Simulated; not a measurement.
# Au2Cr4S8, PBE: a self-consistent calculation at fixed positions

Program: an electronic-structure code (development build), plane waves with its own PAW datasets. The cell is disordered. It was generated, and needn't be a real material.

## Input

Lengths are in Å, energies in eV and positions fractional. Keys for the starting density, mixing and convergence are left out.

```yaml
crystal:
  lattice:
    - [6.647629, -0.030214, 0.790767]
    - [-0.757665, 5.595805, 0.340811]
    - [0.345054, 0.224085, 7.05012]
  atoms:
    - { symbol: Au, position: [0.842791, 0.100661, 0.48535] }
    - { symbol: Au, position: [0.551415, 0.228518, 0.18715] }
    - { symbol: Cr, position: [0.79728, 0.657744, 0.74722] }
    - { symbol: Cr, position: [0.461947, 0.707483, 0.042259] }
    - { symbol: Cr, position: [0.411757, 0.305739, 0.830726] }
    - { symbol: Cr, position: [0.205041, 0.98735, 0.604794] }
    - { symbol: S, position: [0.458399, 0.778279, 0.396872] }
    - { symbol: S, position: [0.811038, 0.003237, 0.97948] }
    - { symbol: S, position: [0.146821, 0.900592, 0.983668] }
    - { symbol: S, position: [0.033011, 0.328076, 0.775355] }
    - { symbol: S, position: [0.867791, 0.707551, 0.235576] }
    - { symbol: S, position: [0.6225, 0.448467, 0.483013] }
    - { symbol: S, position: [0.086742, 0.569103, 0.458828] }
    - { symbol: S, position: [0.109431, 0.255575, 0.156009] }
kpoints:
  mp_grid: { grid: [3, 3, 3], shift: [0.0, 0.5, 0.5] }
magnetization:
  spin_polarized: false
scf:
  occupations: { method: fermi_dirac }
  lower_state_search: "off"
hamiltonian:
  pseudopotentials: { kind: paw }
  xc: pbe
basis:
  ecutwfc: 420
```

## Result

- Free energy: -47013.7102 eV per cell, -3358.1222 eV per atom (its zero depends on the PAW datasets)
- Energy extrapolated to zero smearing: -47013.3472 eV per cell
- Valence electrons: 142
- k-points at the start of the run: 14
- Spin: not polarised

Electrons near each atom are the smooth valence density's integral over a sphere (radii in Å: Au 1.40, Cr 1.40, S 1.32). The spheres may overlap, only waves up to 11 Å⁻¹ are summed, and the values aren't ionic charges.

| Atom | Electrons |
|---|---|
| Au 1 | 17.74 |
| Au 2 | 17.73 |
| Cr 3 | 12.90 |
| Cr 4 | 12.90 |
| Cr 5 | 12.91 |
| Cr 6 | 12.91 |
| S 7 | 5.24 |
| S 8 | 5.30 |
| S 9 | 5.29 |
| S 10 | 5.24 |
| S 11 | 5.20 |
| S 12 | 5.31 |
| S 13 | 5.16 |
| S 14 | 5.10 |

Long-wave Fourier components of the smooth valence density, as its integral over the cell times exp(-iG·r), in electrons:

| h k l | d, Å | Re | Im |
|---|---|---|---|
| 0 0 1 | 6.922 | -2.10 | 2.92 |
| 1 0 0 | 6.530 | -9.71 | 9.62 |
| 0 1 0 | 5.575 | 10.4 | -10.9 |
| 1 0 1 | 5.243 | -16.3 | 4.69 |
| 0 1 1 | 4.594 | -17.5 | -0.04 |
| 1 -1 0 | 4.586 | 12.8 | -10.0 |
| 1 0 -1 | 4.374 | -28.9 | -21.2 |
| 0 1 -1 | 4.128 | -5.62 | 7.57 |
| 1 1 0 | 3.962 | 11.0 | 3.09 |
| 1 -1 1 | 3.889 | 17.0 | 17.0 |
| 1 -1 -1 | 3.761 | -4.23 | -19.6 |
| 1 1 1 | 3.754 | 1.14 | -5.08 |
| 0 0 2 | 3.461 | 4.87 | -9.51 |
| 1 0 2 | 3.314 | 0.87 | -1.70 |

This state isn't known to be the ground state.
